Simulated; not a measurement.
# Tm2Cl4, PBE +U: a self-consistent calculation at fixed positions

Program: an electronic-structure code (development build), plane waves with its own PAW datasets. The cell is a known structure type with other elements put in, at an estimated volume. It was generated, and needn't be a real material.

## Input

Lengths are in Å, energies in eV and positions fractional. Keys for the starting density, mixing and convergence are left out.

```yaml
crystal:
  lattice:
    - [3.2560607, 3.2560607, 0.0]
    - [-3.2560607, 3.2560607, 0.0]
    - [0.0, 0.0, 6.51212141]
  atoms:
    - { symbol: Tm, position: [0.0, 0.0, 0.0], spin: 1.0 }
    - { symbol: Tm, position: [0.5, 0.5, 0.5], spin: 1.0 }
    - { symbol: Cl, position: [0.5, 0.0, 0.25] }
    - { symbol: Cl, position: [0.0, 0.5, 0.75] }
    - { symbol: Cl, position: [0.5, 0.0, 0.75] }
    - { symbol: Cl, position: [0.0, 0.5, 0.25] }
kpoints:
  mp_grid: { grid: [4, 4, 3], shift: [0.0, 0.0, 0.0] }
magnetization:
  spin_polarized: true
scf:
  occupations: { method: fermi_dirac, width: 0.0314 }
hamiltonian:
  pseudopotentials: { kind: paw }
  xc: pbe
  hubbard:
    projectors: all-electron-ortho-atomic
    sites: [{ species: Tm, l: f, u_eff: 7.43 }]
basis:
  ecutwfc: 420
```

## Result

- Free energy: -30153.6884 eV per cell, -5025.6147 eV per atom (its zero depends on the PAW datasets)
- Energy extrapolated to zero smearing: -30153.6884 eV per cell
- Valence electrons: 74
- k-points at the start of the run: 12
- Spin: collinear
- Total spin moment of the cell: about 2.0 μB

Electrons near each atom are the smooth valence density's integral over a sphere (radii in Å: Tm 1.40, Cl 1.28). The spheres may overlap, only waves up to 11 Å⁻¹ are summed, and the values aren't ionic charges. The spin moments are the program's own, from other spheres that don't overlap.

| Atom | Electrons | Spin moment, μB |
|---|---|---|
| Tm 1 | 20.85 | 1.00 |
| Tm 2 | 20.85 | 1.00 |
| Cl 3 | 6.32 | 0.00 |
| Cl 4 | 6.32 | 0.00 |
| Cl 5 | 6.32 | 0.00 |
| Cl 6 | 6.32 | 0.00 |

Long-wave Fourier components of the smooth valence density, as the integral over the cell of the density times exp(-iG·r), in electrons:

| h k l | d, Å | Re | Im |
|---|---|---|---|
| 0 1 1 | 3.760 | 35.5 | 0.00 |
| 0 1 -1 | 3.760 | 35.5 | 0.00 |
| 1 0 1 | 3.760 | 35.5 | 0.00 |
| 1 0 -1 | 3.760 | 35.5 | 0.00 |
| 0 0 2 | 3.256 | 17.4 | 0.00 |
| 1 1 0 | 3.256 | 17.4 | 0.00 |
| 1 -1 0 | 3.256 | 17.4 | 0.00 |
| 1 1 2 | 2.302 | 35.3 | 0.00 |
| 1 1 -2 | 2.302 | 35.3 | 0.00 |
| 1 -1 2 | 2.302 | 35.3 | 0.00 |
| 1 -1 -2 | 2.302 | 35.3 | 0.00 |
| 0 2 0 | 2.302 | 35.3 | 0.00 |
| 2 0 0 | 2.302 | 35.3 | 0.00 |
| 0 1 3 | 1.964 | 23.1 | 0.00 |

This state isn't known to be the ground state. An open f shell has many self-consistent states, and a run often ends in a higher one.
